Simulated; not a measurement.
# SrF6Cr, r2SCAN +U: a self-consistent calculation at fixed positions

Program: an electronic-structure code (development build), plane waves with its own PAW datasets. The cell matches entry 1525279 of the Crystallography Open Database, at 1.027 times its volume per atom.

## Input

Lengths are in Å, energies in eV and positions fractional. Keys for the starting density, mixing and convergence are left out.

```yaml
crystal:
  lattice:
    - [3.58619298, 2.07048794, 2.30806755]
    - [-3.58619298, 2.07048794, 2.30806755]
    - [0.0, -4.14097587, 2.30806755]
  atoms:
    - { symbol: Sr, position: [0.5, 0.5, 0.5] }
    - { symbol: F, position: [0.263, 0.888, 0.263] }
    - { symbol: F, position: [0.263, 0.263, 0.888] }
    - { symbol: F, position: [0.888, 0.263, 0.263] }
    - { symbol: F, position: [0.737, 0.112, 0.737] }
    - { symbol: F, position: [0.112, 0.737, 0.737] }
    - { symbol: F, position: [0.737, 0.737, 0.112] }
    - { symbol: Cr, position: [0.0, 0.0, 0.0] }
kpoints:
  mp_grid: { grid: [4, 4, 4], shift: [0.5, 0.5, 0.5] }
magnetization:
  spin_polarized: true
scf:
  occupations: { method: fermi_dirac, width: 0.013 }
hamiltonian:
  pseudopotentials: { kind: paw }
  xc: r2scan
  hubbard:
    projectors: all-electron-ortho-atomic
    sites: [{ species: Cr, l: d, u_eff: 3.77 }]
basis:
  ecutwfc: 500
```

## Result

- Free energy: -11802.4698 eV per cell, -1475.3087 eV per atom (its zero depends on the PAW datasets)
- Energy extrapolated to zero smearing: -11802.4698 eV per cell
- Valence electrons: 66
- k-points at the start of the run: 32 (the crystal's symmetry wasn't imposed)
- Spin: collinear
- Total spin moment of the cell: about 2.0 μB

Electrons near each atom are the smooth valence density's integral over a sphere (radii in Å: Sr 1.40, F 0.96, Cr 1.40). The spheres may overlap, only waves up to 11 Å⁻¹ are summed, and the values aren't ionic charges. The spin moments are the program's own, from other spheres that don't overlap.

| Atom | Electrons | Spin moment, μB |
|---|---|---|
| Sr 1 | 7.90 | 0.00 |
| F 2 | 6.77 | 0.01 |
| F 3 | 6.76 | -0.01 |
| F 4 | 6.76 | -0.01 |
| F 5 | 6.77 | 0.01 |
| F 6 | 6.76 | -0.01 |
| F 7 | 6.76 | -0.01 |
| Cr 8 | 15.20 | 1.68 |

Eigenvalues of the Hubbard occupation matrices (spin up; spin down):

- Cr 8 3d: 0.27 0.33 0.35 0.97 0.97; 0.13 0.13 0.17 0.28 0.28

Long-wave Fourier components of the smooth valence density, as its integral over the cell times exp(-iG·r), in electrons:

| h k l | d, Å | Re | Im |
|---|---|---|---|
| 0 1 0 | 4.624 | 12.1 | 0.00 |
| 1 0 0 | 4.624 | 12.1 | 0.00 |
| 0 0 1 | 4.624 | 12.1 | 0.00 |
| 1 -1 0 | 3.586 | 10.5 | 0.00 |
| 0 1 -1 | 3.586 | 10.5 | 0.00 |
| 1 0 -1 | 3.586 | 10.5 | 0.00 |
| 1 0 1 | 3.024 | 15.6 | 0.00 |
| 0 1 1 | 3.024 | 15.7 | 0.00 |
| 1 1 0 | 3.024 | 15.7 | 0.00 |
| 1 -1 1 | 2.834 | 13.7 | 0.00 |
| 1 -1 -1 | 2.834 | 13.7 | 0.00 |
| 1 1 -1 | 2.834 | 13.7 | 0.00 |
| 0 2 0 | 2.312 | -5.94 | 0.00 |
| 2 0 0 | 2.312 | -6.04 | 0.00 |

This state isn't known to be the ground state.
